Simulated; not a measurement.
# Bi2Pb2, a composed functional: a self-consistent calculation at fixed positions

Program: an electronic-structure code (development build), plane waves with its own PAW datasets. The cell is a known structure type with other elements put in, at an estimated volume. It was generated, and needn't be a real material.

## Input

Lengths are in Å, energies in eV and positions fractional. Keys for the starting density, mixing and convergence are left out.

```yaml
crystal:
  lattice:
    - [5.326141, 0.0, 0.0]
    - [0.0, 5.326141, 0.0]
    - [0.0, 0.0, 4.558268]
  atoms:
    - { symbol: Bi, position: [0.5, 0.5, 0.0] }
    - { symbol: Pb, position: [0.0, 0.5, 0.5] }
    - { symbol: Pb, position: [0.5, 0.0, 0.5] }
    - { symbol: Bi, position: [0.0, 0.0, 0.0] }
kpoints:
  mp_grid: { grid: [4, 4, 4], shift: [0.5, 0.5, 0.5] }
magnetization:
  spin_polarized: false
scf:
  occupations: { method: methfessel_paxton, width: 0.0477 }
  lower_state_search: "off"
hamiltonian:
  pseudopotentials: { kind: paw }
  xc: { exchange: pbe, correlation: lda }
basis:
  ecutwfc: 420
```

## Result

- Free energy: -48996.1338 eV per cell, -12249.0334 eV per atom (its zero depends on the PAW datasets)
- Energy extrapolated to zero smearing: -48996.1338 eV per cell
- Valence electrons: 58
- k-points at the start of the run: 6
- Spin: not polarised

Electrons near each atom are the smooth valence density's integral over a sphere (radii in Å: Bi 1.40, Pb 1.40). The spheres may overlap, only waves up to 11 Å⁻¹ are summed, and the values aren't ionic charges.

| Atom | Electrons |
|---|---|
| Bi 1 | 12.81 |
| Pb 2 | 11.96 |
| Pb 3 | 11.96 |
| Bi 4 | 12.81 |

Long-wave Fourier components of the smooth valence density, as its integral over the cell times exp(-iG·r), in electrons:

| h k l | d, Å | Re | Im |
|---|---|---|---|
| 0 0 1 | 4.558 | 1.47 | 0.00 |
| 1 1 0 | 3.766 | 1.25 | 0.00 |
| 1 -1 0 | 3.766 | 1.25 | 0.00 |
| 1 1 1 | 2.903 | 29.6 | 0.00 |
| 1 1 -1 | 2.903 | 29.6 | 0.00 |
| 1 -1 1 | 2.903 | 29.6 | 0.00 |
| 1 -1 -1 | 2.903 | 29.6 | 0.00 |
| 0 2 0 | 2.663 | 26.8 | 0.00 |
| 2 0 0 | 2.663 | 26.8 | 0.00 |
| 0 2 1 | 2.299 | 0.36 | 0.00 |
| 0 2 -1 | 2.299 | 0.36 | 0.00 |
| 2 0 1 | 2.299 | 0.36 | 0.00 |
| 2 0 -1 | 2.299 | 0.36 | 0.00 |
| 0 0 2 | 2.279 | 21.4 | 0.00 |

This state isn't known to be the ground state.
